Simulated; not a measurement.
# Au3Ga3I3, a composed functional: a self-consistent calculation at fixed positions

Program: an electronic-structure code (development build), plane waves with its own PAW datasets. The cell is a known structure type with other elements put in, then strained and with its atoms displaced. It was generated, and needn't be a real material.

## Input

Lengths are in Å, energies in eV and positions fractional. Keys for the starting density, mixing and convergence are left out.

```yaml
crystal:
  lattice:
    - [8.259526, -0.018809, -0.011301]
    - [-4.146052, 7.177963, 0.026479]
    - [-0.005174, 0.011012, 3.784543]
  atoms:
    - { symbol: Au, position: [0.010165, 0.999767, 0.061177] }
    - { symbol: Au, position: [0.356468, 0.680847, 0.510421] }
    - { symbol: Au, position: [0.651843, 0.324646, 0.525423] }
    - { symbol: Ga, position: [0.294835, 0.994324, 0.509964] }
    - { symbol: Ga, position: [0.70567, 0.706866, 0.526246] }
    - { symbol: Ga, position: [0.001933, 0.285782, 0.465762] }
    - { symbol: I, position: [0.634415, 0.998591, 0.027811] }
    - { symbol: I, position: [0.386713, 0.386442, 0.996051] }
    - { symbol: I, position: [0.98051, 0.616464, 0.034735] }
kpoints:
  mp_grid: { grid: [3, 3, 5], shift: [0.0, 0.0, 0.5] }
magnetization:
  spin_polarized: false
scf:
  occupations: { method: fermi_dirac }
  lower_state_search: "off"
hamiltonian:
  pseudopotentials: { kind: paw }
  xc: { exchange: { b88: 0.53, rpbe: 0.47 }, correlation: pbesol }
basis:
  ecutwfc: 420
```

## Result

- Free energy: -73585.6110 eV per cell, -8176.1790 eV per atom (its zero depends on the PAW datasets)
- Energy extrapolated to zero smearing: -73585.5197 eV per cell
- Valence electrons: 147
- k-points at the start of the run: 23
- Spin: not polarised

Electrons near each atom are the smooth valence density's integral over a sphere (radii in Å: Au 1.40, Ga 1.40, I 1.40). The spheres may overlap, only waves up to 11 Å⁻¹ are summed, and the values aren't ionic charges.

| Atom | Electrons |
|---|---|
| Au 1 | 17.74 |
| Au 2 | 17.73 |
| Au 3 | 17.71 |
| Ga 4 | 11.65 |
| Ga 5 | 11.68 |
| Ga 6 | 11.62 |
| I 7 | 15.03 |
| I 8 | 15.03 |
| I 9 | 15.03 |

Long-wave Fourier components of the smooth valence density, as its integral over the cell times exp(-iG·r), in electrons:

| h k l | d, Å | Re | Im |
|---|---|---|---|
| 1 -1 0 | 7.171 | 2.30 | -0.61 |
| 0 1 0 | 7.168 | 0.63 | 0.94 |
| 1 0 0 | 7.143 | -4.66 | 2.60 |
| 1 -2 0 | 4.145 | 10.1 | 5.51 |
| 2 -1 0 | 4.130 | 11.4 | -7.99 |
| 1 1 0 | 4.128 | 12.3 | 1.24 |
| 0 0 1 | 3.784 | -9.17 | -6.33 |
| 2 -2 0 | 3.585 | -0.85 | 0.40 |
| 0 2 0 | 3.584 | 3.78 | 0.61 |
| 2 0 0 | 3.571 | 10.5 | 1.23 |
| 0 1 1 | 3.355 | 11.9 | -6.39 |
| 1 -1 -1 | 3.354 | 12.9 | 0.17 |
| 1 0 1 | 3.345 | 17.8 | -9.06 |
| 1 0 -1 | 3.343 | 18.5 | 11.8 |

This state isn't known to be the ground state.
